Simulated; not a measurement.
# Dy10Si6, PBEsol: a self-consistent calculation at fixed positions

Program: an electronic-structure code (development build), plane waves with its own PAW datasets. The cell is a slab in vacuum. It was generated, and needn't be a real material.

## Input

Lengths are in Å, energies in eV and positions fractional. Keys for the starting density, mixing and convergence are left out.

```yaml
crystal:
  lattice:
    - [8.272345, 0.0, 0.0]
    - [0.02874, -6.745222, 0.0]
    - [0.0, 0.0, 17.08144]
  atoms:
    - { symbol: Dy, position: [0.431636, 0.037652, 0.188448] }
    - { symbol: Dy, position: [0.923259, 0.559852, 0.328878] }
    - { symbol: Dy, position: [0.943854, 0.022764, 0.333403] }
    - { symbol: Dy, position: [0.441657, 0.530423, 0.195817] }
    - { symbol: Dy, position: [0.169726, 0.275652, 0.050847] }
    - { symbol: Dy, position: [0.070022, 0.77701, 0.149009] }
    - { symbol: Dy, position: [0.800289, 0.247347, 0.158997] }
    - { symbol: Dy, position: [0.697882, 0.733835, 0.057202] }
    - { symbol: Dy, position: [0.313723, 0.310582, 0.378737] }
    - { symbol: Dy, position: [0.565206, 0.788964, 0.378328] }
    - { symbol: Si, position: [0.521539, 0.251726, 0.052334] }
    - { symbol: Si, position: [0.255234, 0.767566, 0.311851] }
    - { symbol: Si, position: [0.635422, 0.266264, 0.309081] }
    - { symbol: Si, position: [0.329649, 0.752959, 0.052023] }
    - { symbol: Si, position: [0.123015, 0.281396, 0.224052] }
    - { symbol: Si, position: [0.755683, 0.766097, 0.232181] }
kpoints:
  mp_grid: { grid: [2, 3, 1], shift: [0.0, 0.0, 0.0] }
magnetization:
  spin_polarized: false
scf:
  occupations: { method: fermi_dirac }
  lower_state_search: "off"
hamiltonian:
  pseudopotentials: { kind: paw }
  xc: pbesol
basis:
  ecutwfc: 420
```

## Result

- Free energy: -108660.2735 eV per cell, -6791.2671 eV per atom (its zero depends on the PAW datasets)
- Energy extrapolated to zero smearing: -108656.4101 eV per cell
- Valence electrons: 224
- k-points at the start of the run: 4
- Spin: not polarised

Electrons near each atom are the smooth valence density's integral over a sphere (radii in Å: Dy 1.40, Si 1.40). The spheres may overlap, only waves up to 11 Å⁻¹ are summed, and the values aren't ionic charges.

| Atom | Electrons |
|---|---|
| Dy 1 | 17.92 |
| Dy 2 | 18.02 |
| Dy 3 | 17.94 |
| Dy 4 | 17.92 |
| Dy 5 | 17.85 |
| Dy 6 | 17.91 |
| Dy 7 | 17.90 |
| Dy 8 | 17.83 |
| Dy 9 | 17.85 |
| Dy 10 | 17.89 |
| Si 11 | 3.03 |
| Si 12 | 3.15 |
| Si 13 | 3.15 |
| Si 14 | 3.04 |
| Si 15 | 3.20 |
| Si 16 | 3.35 |

Long-wave Fourier components of the smooth valence density, as the integral over the cell of the density times exp(-iG·r), in electrons:

| h k l | d, Å | Re | Im |
|---|---|---|---|
| 0 0 1 | 17.081 | 31.3 | -161 |
| 0 0 2 | 8.541 | -36.7 | -15.3 |
| 1 0 0 | 8.272 | -4.05 | -0.43 |
| 1 0 1 | 7.445 | 3.05 | -0.32 |
| 1 0 -1 | 7.445 | -0.92 | -3.05 |
| 0 1 0 | 6.745 | -3.01 | 3.94 |
| 0 1 1 | 6.274 | 2.24 | -1.85 |
| 0 1 -1 | 6.274 | -4.37 | -2.81 |
| 1 0 2 | 5.942 | -5.09 | 0.18 |
| 1 0 -2 | 5.942 | 0.75 | -9.38 |
| 0 0 3 | 5.694 | 17.6 | -42.6 |
| 0 1 2 | 5.293 | -6.14 | -2.58 |
| 0 1 -2 | 5.293 | 0.47 | 1.30 |
| 1 1 0 | 5.239 | -24.3 | -2.27 |

This state isn't known to be the ground state. Spin polarisation was switched off, and a magnetic state may lie much lower.
